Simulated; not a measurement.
# DyRh, PBE +U: a self-consistent calculation at fixed positions

Program: an electronic-structure code (development build), plane waves with its own PAW datasets. The cell matches entry 1524191 of the Crystallography Open Database, at 1.040 times its volume per atom.

## Input

Lengths are in Å, energies in eV and positions fractional. Keys for the starting density, mixing and convergence are left out.

```yaml
crystal:
  lattice:
    - [3.43805751, 0.0, 0.0]
    - [0.0, 3.43805751, 0.0]
    - [0.0, 0.0, 3.43805751]
  atoms:
    - { symbol: Dy, position: [0.0, 0.0, 0.0], spin: 5.0 }
    - { symbol: Rh, position: [0.5, 0.5, 0.5], spin: 1.0 }
kpoints:
  mp_grid: { grid: [5, 5, 5], shift: [0.0, 0.0, 0.0] }
magnetization:
  spin_polarized: true
scf:
  occupations: { method: fermi_dirac, width: 0.0157 }
hamiltonian:
  pseudopotentials: { kind: paw }
  xc: pbe
  hubbard:
    projectors: all-electron-ortho-atomic
    sites: [{ species: Dy, l: f, u_eff: 3.14 }]
basis:
  ecutwfc: 420
```

## Result

- Free energy: -17009.4537 eV per cell, -8504.7268 eV per atom (its zero depends on the PAW datasets)
- Energy extrapolated to zero smearing: -17009.4537 eV per cell
- Valence electrons: 37
- k-points at the start of the run: 63 (the crystal's symmetry wasn't imposed)
- Spin: collinear
- Total spin moment of the cell: about 5.0 μB

Electrons near each atom are the smooth valence density's integral over a sphere (radii in Å: Dy 1.40, Rh 1.40). The spheres may overlap, only waves up to 11 Å⁻¹ are summed, and the values aren't ionic charges. The spin moments are the program's own, from other spheres that don't overlap.

| Atom | Electrons | Spin moment, μB |
|---|---|---|
| Dy 1 | 17.84 | 4.99 |
| Rh 2 | 16.22 | -0.05 |

Eigenvalues of the Hubbard occupation matrices (spin up; spin down):

- Dy 1 4f: 1.00 1.00 1.00 1.00 1.00 1.00 1.00; 0.01 0.01 0.02 0.02 0.03 1.00 1.00

Long-wave Fourier components of the smooth valence density, as its integral over the cell times exp(-iG·r), in electrons:

| h k l | d, Å | Re | Im |
|---|---|---|---|
| 0 0 1 | 3.438 | 1.76 | 0.00 |
| 0 1 0 | 3.438 | 1.77 | 0.00 |
| 1 0 0 | 3.438 | 1.76 | 0.00 |
| 0 1 1 | 2.431 | 19.2 | 0.00 |
| 0 1 -1 | 2.431 | 19.2 | 0.00 |
| 1 0 1 | 2.431 | 19.2 | 0.00 |
| 1 0 -1 | 2.431 | 19.2 | 0.00 |
| 1 1 0 | 2.431 | 19.2 | 0.00 |
| 1 -1 0 | 2.431 | 19.2 | 0.00 |
| 1 1 1 | 1.985 | 1.93 | 0.00 |
| 1 1 -1 | 1.985 | 1.93 | 0.00 |
| 1 -1 1 | 1.985 | 1.93 | 0.00 |
| 1 -1 -1 | 1.985 | 1.93 | 0.00 |
| 0 0 2 | 1.719 | 12.0 | 0.00 |

This state isn't known to be the ground state. An open f shell has many self-consistent states, and a run often ends in a higher one.
